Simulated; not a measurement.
# Zn2S4Br4, a composed functional: a self-consistent calculation at fixed positions

Program: an electronic-structure code (development build), plane waves with its own PAW datasets. The cell is a known structure type with other elements put in, at an estimated volume, with no exact symmetry. It was generated, and needn't be a real material.

## Input

Lengths are in Å, energies in eV and positions fractional. Keys for the starting density, mixing and convergence are left out.

```yaml
crystal:
  lattice:
    - [-0.01062417, -0.00410319, 5.92065036]
    - [7.06124144, -0.04194146, -0.01256987]
    - [3.49785058, 6.29317707, -2.97101763]
  atoms:
    - { symbol: Zn, position: [0.238818, 0.999926, 0.014808] }
    - { symbol: Zn, position: [0.727368, 0.986673, 0.00876] }
    - { symbol: S, position: [0.900237, 0.240832, 0.84207] }
    - { symbol: S, position: [0.120995, 0.736923, 0.188417] }
    - { symbol: S, position: [0.608728, 0.078842, 0.181154] }
    - { symbol: S, position: [0.415452, 0.963176, 0.795633] }
    - { symbol: Br, position: [0.137453, 0.184631, 0.321349] }
    - { symbol: Br, position: [0.87343, 0.818141, 0.699988] }
    - { symbol: Br, position: [0.34695, 0.477609, 0.695418] }
    - { symbol: Br, position: [0.621124, 0.516186, 0.30551] }
kpoints:
  mp_grid: { grid: [4, 3, 3], shift: [0.5, 0.0, 0.5] }
magnetization:
  spin_polarized: false
scf:
  occupations: { method: fermi_dirac }
  lower_state_search: "off"
hamiltonian:
  pseudopotentials: { kind: paw }
  xc: { exchange: r2scan, correlation: pbe }
basis:
  ecutwfc: 500
```

## Result

- Free energy: -21437.8354 eV per cell, -2143.7835 eV per atom (its zero depends on the PAW datasets)
- Energy extrapolated to zero smearing: -21437.6285 eV per cell
- Valence electrons: 76
- k-points at the start of the run: 18
- Spin: not polarised

Electrons near each atom are the smooth valence density's integral over a sphere (radii in Å: Zn 1.40, S 1.32, Br 1.40). The spheres may overlap, only waves up to 11 Å⁻¹ are summed, and the values aren't ionic charges.

| Atom | Electrons |
|---|---|
| Zn 1 | 11.92 |
| Zn 2 | 12.18 |
| S 3 | 5.21 |
| S 4 | 5.20 |
| S 5 | 5.25 |
| S 6 | 5.24 |
| Br 7 | 5.81 |
| Br 8 | 5.82 |
| Br 9 | 5.81 |
| Br 10 | 5.84 |

Long-wave Fourier components of the smooth valence density, as its integral over the cell times exp(-iG·r), in electrons:

| h k l | d, Å | Re | Im |
|---|---|---|---|
| 0 0 1 | 6.312 | 21.4 | -1.45 |
| 0 1 0 | 6.194 | 23.7 | -0.57 |
| 0 1 1 | 6.131 | 23.7 | 0.00 |
| 1 0 -1 | 5.363 | 0.04 | 0.85 |
| 1 0 0 | 5.357 | -0.95 | -0.86 |
| 1 -1 -1 | 4.545 | -3.56 | 0.07 |
| 1 1 0 | 4.529 | 0.55 | 1.52 |
| 1 -1 0 | 3.700 | 2.19 | 0.49 |
| 1 1 -1 | 3.695 | 2.24 | 2.05 |
| 1 -1 -2 | 3.677 | 0.08 | -0.84 |
| 1 1 1 | 3.664 | -4.13 | -1.50 |
| 0 1 -1 | 3.634 | 23.7 | 0.60 |
| 0 1 2 | 3.596 | 24.9 | -2.93 |
| 0 2 1 | 3.530 | 5.67 | 0.53 |

This state isn't known to be the ground state.
